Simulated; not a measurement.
# Co4B2, a composed functional: a self-consistent calculation at fixed positions

Program: an electronic-structure code (development build), plane waves with its own PAW datasets. The cell is a known structure type with other elements put in, then strained and with its atoms displaced. It was generated, and needn't be a real material.

## Input

Lengths are in Å, energies in eV and positions fractional. Keys for the starting density, mixing and convergence are left out.

```yaml
crystal:
  lattice:
    - [2.899834, -0.064099, 0.000191]
    - [-0.098386, 4.425995, 0.050025]
    - [0.000288, 0.049172, 4.432977]
  atoms:
    - { symbol: Co, position: [0.030698, 0.343787, 0.266667] }
    - { symbol: Co, position: [0.491292, 0.09994, 0.762225] }
    - { symbol: Co, position: [0.969415, 0.660575, 0.67471] }
    - { symbol: Co, position: [0.56702, 0.857572, 0.23918] }
    - { symbol: B, position: [0.980016, 0.003621, 0.989286] }
    - { symbol: B, position: [0.459896, 0.528398, 0.488039] }
kpoints:
  mp_grid: { grid: [4, 3, 3], shift: [0, 0, 0] }
magnetization:
  spin_polarized: false
scf:
  occupations: { method: fermi_dirac }
hamiltonian:
  pseudopotentials: { kind: paw }
  xc:
    exchange: pbe
    correlation: pbe
    exx: { coeff: 0.196, omega: 0.107 }
basis:
  ecutwfc: 420
```

## Result

The hybrid ran on the mesh above. Its free energy and density were then corrected to a 6×4×4 mesh, by adding the change that a PBE run showed between the two meshes.

- Free energy: -20805.5661 eV per cell, -3467.5944 eV per atom (its zero depends on the PAW datasets)
- Valence electrons: 74
- k-points at the start of the run: 19
- Spin: not polarised

Electrons near each atom are the smooth valence density's integral over a sphere (radii in Å: Co 1.39, B 1.15). The spheres may overlap, only waves up to 11 Å⁻¹ are summed, and the values aren't ionic charges.

| Atom | Electrons |
|---|---|
| Co 1 | 17.32 |
| Co 2 | 17.45 |
| Co 3 | 17.65 |
| Co 4 | 17.65 |
| B 5 | 3.96 |
| B 6 | 4.15 |

Long-wave Fourier components of the smooth valence density, as the integral over the cell of the density times exp(-iG·r), in electrons:

| h k l | d, Å | Re | Im |
|---|---|---|---|
| 0 0 1 | 4.432 | -6.11 | -1.58 |
| 0 1 0 | 4.422 | 5.12 | 3.39 |
| 0 1 1 | 3.166 | 5.57 | -0.50 |
| 0 1 -1 | 3.096 | 10.9 | -7.66 |
| 1 0 0 | 2.898 | 0.66 | 4.24 |
| 1 -1 0 | 2.474 | -18.1 | 4.31 |
| 1 0 1 | 2.426 | -4.86 | -2.03 |
| 1 0 -1 | 2.424 | -7.07 | 1.88 |
| 1 1 0 | 2.376 | -32.4 | 1.34 |
| 0 0 2 | 2.216 | -35.3 | -5.82 |
| 0 2 0 | 2.211 | -5.96 | 0.20 |
| 1 -1 -1 | 2.171 | -32.9 | 8.09 |
| 1 -1 1 | 2.150 | 35.4 | -1.39 |
| 1 1 1 | 2.105 | -20.7 | -1.01 |

This state isn't known to be the ground state. Spin polarisation was switched off, and a magnetic state may lie much lower.
